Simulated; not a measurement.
# Br8SbI3, r2SCAN: a self-consistent calculation at fixed positions

Program: an electronic-structure code (development build), plane waves with its own PAW datasets. The cell is a known structure type with other elements put in, at an estimated volume, with no exact symmetry. It was generated, and needn't be a real material.

## Input

Lengths are in Å, energies in eV and positions fractional. Keys for the starting density, mixing and convergence are left out.

```yaml
crystal:
  lattice:
    - [7.28105644, -0.20759426, -0.05670602]
    - [0.86361332, 7.27600163, -0.21159183]
    - [0.93448737, -0.16859803, 7.67486077]
  atoms:
    - { symbol: Br, position: [0.482635, 0.230668, 0.908438] }
    - { symbol: Br, position: [0.523425, 0.741106, 0.076914] }
    - { symbol: Br, position: [0.822681, 0.179054, 0.456275] }
    - { symbol: Br, position: [0.159211, 0.76228, 0.493524] }
    - { symbol: Br, position: [0.736442, 0.684246, 0.43594] }
    - { symbol: Br, position: [0.257857, 0.29256, 0.578459] }
    - { symbol: Sb, position: [0.98966, 0.483809, 0.518897] }
    - { symbol: I, position: [0.967136, 0.005127, 0.003233] }
    - { symbol: I, position: [0.677153, 0.178133, 0.131896] }
    - { symbol: I, position: [0.33803, 0.775421, 0.839503] }
    - { symbol: Br, position: [0.129519, 0.467572, 0.191072] }
    - { symbol: Br, position: [0.872563, 0.553643, 0.779825] }
kpoints:
  mp_grid: { grid: [3, 3, 3], shift: [0.0, 0.0, 0.0] }
magnetization:
  spin_polarized: false
scf:
  occupations: { method: fermi_dirac }
  lower_state_search: "off"
hamiltonian:
  pseudopotentials: { kind: paw }
  xc: r2scan
basis:
  ecutwfc: 500
```

## Result

- Free energy: -51425.3163 eV per cell, -4285.4430 eV per atom (its zero depends on the PAW datasets)
- Energy extrapolated to zero smearing: -51425.3160 eV per cell
- Valence electrons: 122
- k-points at the start of the run: 14
- Spin: not polarised

Electrons near each atom are the smooth valence density's integral over a sphere (radii in Å: Br 1.40, Sb 1.40, I 1.40). The spheres may overlap, only waves up to 11 Å⁻¹ are summed, and the values aren't ionic charges.

| Atom | Electrons |
|---|---|
| Br 1 | 6.15 |
| Br 2 | 6.13 |
| Br 3 | 6.09 |
| Br 4 | 6.16 |
| Br 5 | 6.20 |
| Br 6 | 6.17 |
| Sb 7 | 13.57 |
| I 8 | 15.15 |
| I 9 | 15.20 |
| I 10 | 15.05 |
| Br 11 | 6.10 |
| Br 12 | 6.44 |

Long-wave Fourier components of the smooth valence density, as its integral over the cell times exp(-iG·r), in electrons:

| h k l | d, Å | Re | Im |
|---|---|---|---|
| 0 0 1 | 7.675 | 11.5 | 2.29 |
| 0 1 0 | 7.293 | -1.10 | 0.71 |
| 1 0 0 | 7.205 | 15.0 | 5.02 |
| 1 0 1 | 5.591 | 0.35 | 1.81 |
| 0 1 -1 | 5.415 | 44.4 | 3.41 |
| 1 1 0 | 5.386 | 10.6 | 4.38 |
| 0 1 1 | 5.167 | 14.1 | -4.99 |
| 1 0 -1 | 4.970 | -34.7 | 4.75 |
| 1 -1 0 | 4.899 | -25.6 | 8.86 |
| 1 1 1 | 4.524 | 43.6 | 3.46 |
| 1 -1 1 | 4.355 | 14.2 | 4.87 |
| 1 1 -1 | 4.302 | 16.2 | 7.03 |
| 1 -1 -1 | 3.936 | -0.77 | 6.45 |
| 0 0 2 | 3.837 | 25.4 | -3.01 |

This state isn't known to be the ground state.
